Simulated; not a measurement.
# SnGeCd6, a composed functional: a self-consistent calculation at fixed positions

Program: an electronic-structure code (development build), plane waves with its own PAW datasets. The cell is a crystal's, with a point defect. It was generated, and needn't be a real material.

## Input

Lengths are in Å, energies in eV and positions fractional. Keys for the starting density, mixing and convergence are left out.

```yaml
crystal:
  lattice:
    - [5.718152, 0.009432, 0.004862]
    - [0.009432, 5.701859, 0.004647]
    - [0.004862, 0.004647, 5.712987]
  atoms:
    - { symbol: Sn, position: [0.981239, 0.018933, 0.054644] }
    - { symbol: Ge, position: [0.477005, 0.494881, 0.51598] }
    - { symbol: Cd, position: [0.186914, 0.974066, 0.5346] }
    - { symbol: Cd, position: [0.477804, 0.69611, 0.009514] }
    - { symbol: Cd, position: [0.696394, 0.014822, 0.486401] }
    - { symbol: Cd, position: [0.507796, 0.221077, 0.054984] }
    - { symbol: Cd, position: [0.995416, 0.548837, 0.726016] }
    - { symbol: Cd, position: [0.002823, 0.465067, 0.306905] }
kpoints:
  mp_grid: { grid: [3, 3, 3], shift: [0.5, 0.0, 0.0] }
magnetization:
  spin_polarized: false
scf:
  occupations: { method: cold, width: 0.1698 }
  lower_state_search: "off"
hamiltonian:
  pseudopotentials: { kind: paw }
  xc: { exchange: { pbe: 0.34, slater: 0.66 }, correlation: pbe }
basis:
  ecutwfc: 420
```

## Result

- Free energy: -58878.6426 eV per cell, -7359.8303 eV per atom (its zero depends on the PAW datasets)
- Energy extrapolated to zero smearing: -58878.6410 eV per cell
- Valence electrons: 148
- k-points at the start of the run: 14
- Spin: not polarised

Electrons near each atom are the smooth valence density's integral over a sphere (radii in Å: Sn 1.40, Ge 1.40, Cd 1.40). The spheres may overlap, only waves up to 11 Å⁻¹ are summed, and the values aren't ionic charges.

| Atom | Electrons |
|---|---|
| Sn 1 | 12.20 |
| Ge 2 | 12.59 |
| Cd 3 | 18.72 |
| Cd 4 | 18.68 |
| Cd 5 | 18.71 |
| Cd 6 | 18.72 |
| Cd 7 | 18.78 |
| Cd 8 | 18.80 |

Long-wave Fourier components of the smooth valence density, as its integral over the cell times exp(-iG·r), in electrons:

| h k l | d, Å | Re | Im |
|---|---|---|---|
| 1 0 0 | 5.718 | 0.58 | -1.41 |
| 0 0 1 | 5.713 | -10.7 | -6.53 |
| 0 1 0 | 5.702 | -2.43 | 0.20 |
| 1 0 1 | 4.045 | -14.4 | 5.02 |
| 1 1 0 | 4.044 | 0.11 | 6.68 |
| 0 1 1 | 4.039 | -18.6 | -4.66 |
| 1 0 -1 | 4.038 | -23.2 | -3.74 |
| 0 1 -1 | 4.032 | 8.08 | 2.48 |
| 1 -1 0 | 4.031 | -12.8 | 1.21 |
| 1 1 1 | 3.304 | 7.24 | -2.94 |
| 1 1 -1 | 3.297 | 5.05 | -2.44 |
| 1 -1 1 | 3.294 | 15.9 | 1.83 |
| 1 -1 -1 | 3.293 | -1.22 | 1.90 |
| 2 0 0 | 2.859 | 48.5 | -10.3 |

This state isn't known to be the ground state.
